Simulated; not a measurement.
# Br4Se4, r2SCAN with spin-orbit coupling: a self-consistent calculation at fixed positions

Program: an electronic-structure code (development build), plane waves with its own PAW datasets. The cell is a known structure type with other elements put in, at an estimated volume. It was generated, and needn't be a real material.

## Input

Lengths are in Å, energies in eV and positions fractional. Keys for the starting density, mixing and convergence are left out.

```yaml
crystal:
  lattice:
    - [-13.77408, 0.0, 0.0]
    - [0.0, -3.465473, 2.677726]
    - [0.0, 3.465473, 2.677726]
  atoms:
    - { symbol: Br, position: [0.83814, 0.94333, 0.05667] }
    - { symbol: Br, position: [0.16186, 0.05667, 0.94333] }
    - { symbol: Br, position: [0.66186, 0.44333, 0.55667] }
    - { symbol: Br, position: [0.33814, 0.55667, 0.44333] }
    - { symbol: Se, position: [0.9532, 0.1903, 0.4087] }
    - { symbol: Se, position: [0.0468, 0.4087, 0.1903] }
    - { symbol: Se, position: [0.5468, 0.6903, 0.9087] }
    - { symbol: Se, position: [0.4532, 0.9087, 0.6903] }
kpoints:
  mp_grid: { grid: [2, 4, 4], shift: [0.5, 0.0, 0.0] }
magnetization:
  noncollinear: true
  spin_orbit: true
scf:
  occupations: { method: cold, width: 0.1501 }
hamiltonian:
  pseudopotentials: { kind: paw_fr }
  xc: r2scan
basis:
  ecutwfc: 500
```

## Result

- Free energy: -33056.0895 eV per cell, -4132.0112 eV per atom (its zero depends on the PAW datasets)
- Energy extrapolated to zero smearing: -33056.0895 eV per cell
- Valence electrons: 92
- k-points at the start of the run: 7
- Spin: spinor wavefunctions, with every site's spin moment under 0.01 μB

Electrons near each atom are the smooth valence density's integral over a sphere (radii in Å: Br 1.40, Se 1.40). The spheres may overlap, only waves up to 11 Å⁻¹ are summed, and the values aren't ionic charges.

| Atom | Electrons |
|---|---|
| Br 1 | 6.12 |
| Br 2 | 6.12 |
| Br 3 | 6.12 |
| Br 4 | 6.12 |
| Se 5 | 15.49 |
| Se 6 | 15.49 |
| Se 7 | 15.49 |
| Se 8 | 15.49 |

Long-wave Fourier components of the smooth valence density, as its integral over the cell times exp(-iG·r), in electrons:

| h k l | d, Å | Re | Im |
|---|---|---|---|
| 2 0 0 | 6.887 | 38.0 | 0.00 |
| 1 0 1 | 4.050 | -3.08 | -35.5 |
| 1 0 -1 | 4.050 | -3.08 | 35.5 |
| 1 1 0 | 4.050 | -3.08 | -35.5 |
| 1 -1 0 | 4.050 | -3.08 | 35.5 |
| 2 1 0 | 3.609 | 0.49 | 15.8 |
| 2 -1 0 | 3.609 | -0.49 | 15.8 |
| 2 0 1 | 3.609 | -0.49 | -15.8 |
| 2 0 -1 | 3.609 | 0.49 | -15.8 |
| 0 1 -1 | 3.466 | 19.9 | 0.00 |
| 4 0 0 | 3.443 | 9.52 | 0.00 |
| 1 1 -1 | 3.361 | -20.6 | 0.00 |
| 1 -1 1 | 3.361 | 20.6 | 0.00 |
| 3 0 1 | 3.114 | -18.0 | -20.7 |

This state isn't known to be the ground state.
